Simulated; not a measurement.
# SrSi2Ir2, a composed functional: a self-consistent calculation at fixed positions

Program: an electronic-structure code (development build), plane waves with its own PAW datasets. The cell is a known structure type with other elements put in, then strained and with its atoms displaced. It was generated, and needn't be a real material.

## Input

Lengths are in Å, energies in eV and positions fractional. Keys for the starting density, mixing and convergence are left out.

```yaml
crystal:
  lattice:
    - [-0.085177, 4.108873, 0.010899]
    - [4.325168, -0.085177, -0.07599]
    - [2.214264, 1.998327, -4.989468]
  atoms:
    - { symbol: Sr, position: [0.056177, 0.961772, 0.968809] }
    - { symbol: Si, position: [0.339275, 0.324694, 0.317556] }
    - { symbol: Si, position: [0.622834, 0.586017, 0.759838] }
    - { symbol: Ir, position: [0.803309, 0.243487, 0.425299] }
    - { symbol: Ir, position: [0.22578, 0.713947, 0.542103] }
kpoints:
  mp_grid: { grid: [3, 3, 3], shift: [0, 0, 0] }
magnetization:
  spin_polarized: false
scf:
  occupations: { method: fermi_dirac }
hamiltonian:
  pseudopotentials: { kind: paw }
  xc:
    exchange: pbe
    correlation: pbe
    exx: { coeff: 0.199, omega: 0.294 }
basis:
  ecutwfc: 420
```

## Result

The hybrid ran on the mesh above. Its free energy and density were then corrected to a 5×5×4 mesh, by adding the change that a PBE run showed between the two meshes.

- Free energy: -28693.9599 eV per cell, -5738.7920 eV per atom (its zero depends on the PAW datasets)
- Valence electrons: 52
- k-points at the start of the run: 14
- Spin: not polarised

Electrons near each atom are the smooth valence density's integral over a sphere (radii in Å: Sr 1.40, Si 1.40, Ir 1.40). The spheres may overlap, only waves up to 11 Å⁻¹ are summed, and the values aren't ionic charges.

| Atom | Electrons |
|---|---|
| Sr 1 | 8.19 |
| Si 2 | 4.68 |
| Si 3 | 3.73 |
| Ir 4 | 16.45 |
| Ir 5 | 16.32 |

Long-wave Fourier components of the smooth valence density, as its integral over the cell times exp(-iG·r), in electrons:

| h k l | d, Å | Re | Im |
|---|---|---|---|
| 0 0 1 | 4.955 | -19.6 | -1.06 |
| 0 1 1 | 4.014 | -3.41 | 0.96 |
| 0 1 0 | 3.908 | 1.08 | 0.39 |
| 1 0 0 | 3.799 | 9.29 | -2.87 |
| 1 0 1 | 3.788 | 6.61 | -0.63 |
| 1 -1 0 | 3.038 | -13.4 | 1.50 |
| 1 1 1 | 2.918 | -12.8 | -2.09 |
| 0 1 2 | 2.671 | 14.4 | 5.52 |
| 1 -1 -1 | 2.624 | 16.5 | -7.56 |
| 1 0 -1 | 2.579 | -5.27 | 0.26 |
| 0 1 -1 | 2.579 | 12.1 | 0.96 |
| 1 0 2 | 2.568 | -3.11 | -1.07 |
| 1 -1 1 | 2.557 | 19.4 | -3.41 |
| 1 1 2 | 2.538 | 18.1 | 4.69 |

This state isn't known to be the ground state.
